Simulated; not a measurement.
# Ga2Se3SPr2, r2SCAN: a self-consistent calculation at fixed positions

Program: an electronic-structure code (development build), plane waves with its own PAW datasets. The cell is a crystal's, with a point defect. It was generated, and needn't be a real material.

## Input

Lengths are in Å, energies in eV and positions fractional. Keys for the starting density, mixing and convergence are left out.

```yaml
crystal:
  lattice:
    - [5.576235, 0.004188, 0.0282]
    - [0.003372, 4.486809, 0.004719]
    - [0.038529, 0.008007, 7.647629]
  atoms:
    - { symbol: Ga, position: [0.255559, 0.955676, 0.895676] }
    - { symbol: Ga, position: [0.731504, 0.982957, 0.105395] }
    - { symbol: Se, position: [0.029745, 0.504326, 0.980264] }
    - { symbol: Se, position: [0.480219, 0.552085, 0.983074] }
    - { symbol: S, position: [0.257221, 0.489941, 0.679006] }
    - { symbol: Se, position: [0.742634, 0.504377, 0.31556] }
    - { symbol: Pr, position: [0.265746, 0.004616, 0.327434] }
    - { symbol: Pr, position: [0.731995, 0.991006, 0.683031] }
kpoints:
  mp_grid: { grid: [3, 4, 3], shift: [0.0, 0.5, 0.5] }
magnetization:
  spin_polarized: false
scf:
  occupations: { method: fermi_dirac }
  lower_state_search: standard
hamiltonian:
  pseudopotentials: { kind: paw }
  xc: r2scan
basis:
  ecutwfc: 500
```

## Result

- Free energy: -38816.2958 eV per cell, -4852.0370 eV per atom (its zero depends on the PAW datasets)
- Energy extrapolated to zero smearing: -38815.8923 eV per cell
- Valence electrons: 106
- k-points at the start of the run: 18
- Spin: not polarised

Electrons near each atom are the smooth valence density's integral over a sphere (radii in Å: Ga 1.40, Se 1.40, S 1.32, Pr 1.40). The spheres may overlap, only waves up to 11 Å⁻¹ are summed, and the values aren't ionic charges.

| Atom | Electrons |
|---|---|
| Ga 1 | 12.24 |
| Ga 2 | 12.00 |
| Se 3 | 15.12 |
| Se 4 | 15.28 |
| S 5 | 5.25 |
| Se 6 | 14.97 |
| Pr 7 | 10.34 |
| Pr 8 | 10.36 |

Long-wave Fourier components of the smooth valence density, as its integral over the cell times exp(-iG·r), in electrons:

| h k l | d, Å | Re | Im |
|---|---|---|---|
| 0 0 1 | 7.647 | 30.9 | -5.23 |
| 1 0 0 | 5.576 | -4.87 | 4.94 |
| 1 0 1 | 4.527 | 14.2 | -6.11 |
| 0 1 0 | 4.487 | -5.21 | 9.07 |
| 1 0 -1 | 4.484 | -14.9 | -8.12 |
| 0 1 1 | 3.873 | -9.61 | 12.7 |
| 0 1 -1 | 3.866 | -6.47 | 2.00 |
| 0 0 2 | 3.824 | 9.54 | 12.6 |
| 1 1 0 | 3.498 | -1.72 | -8.53 |
| 1 -1 0 | 3.493 | -3.82 | -1.02 |
| 1 1 1 | 3.191 | -11.7 | 5.69 |
| 1 -1 1 | 3.183 | -16.8 | 8.26 |
| 1 -1 -1 | 3.172 | 9.87 | 13.0 |
| 1 1 -1 | 3.172 | 13.5 | 1.79 |

This state isn't known to be the ground state.
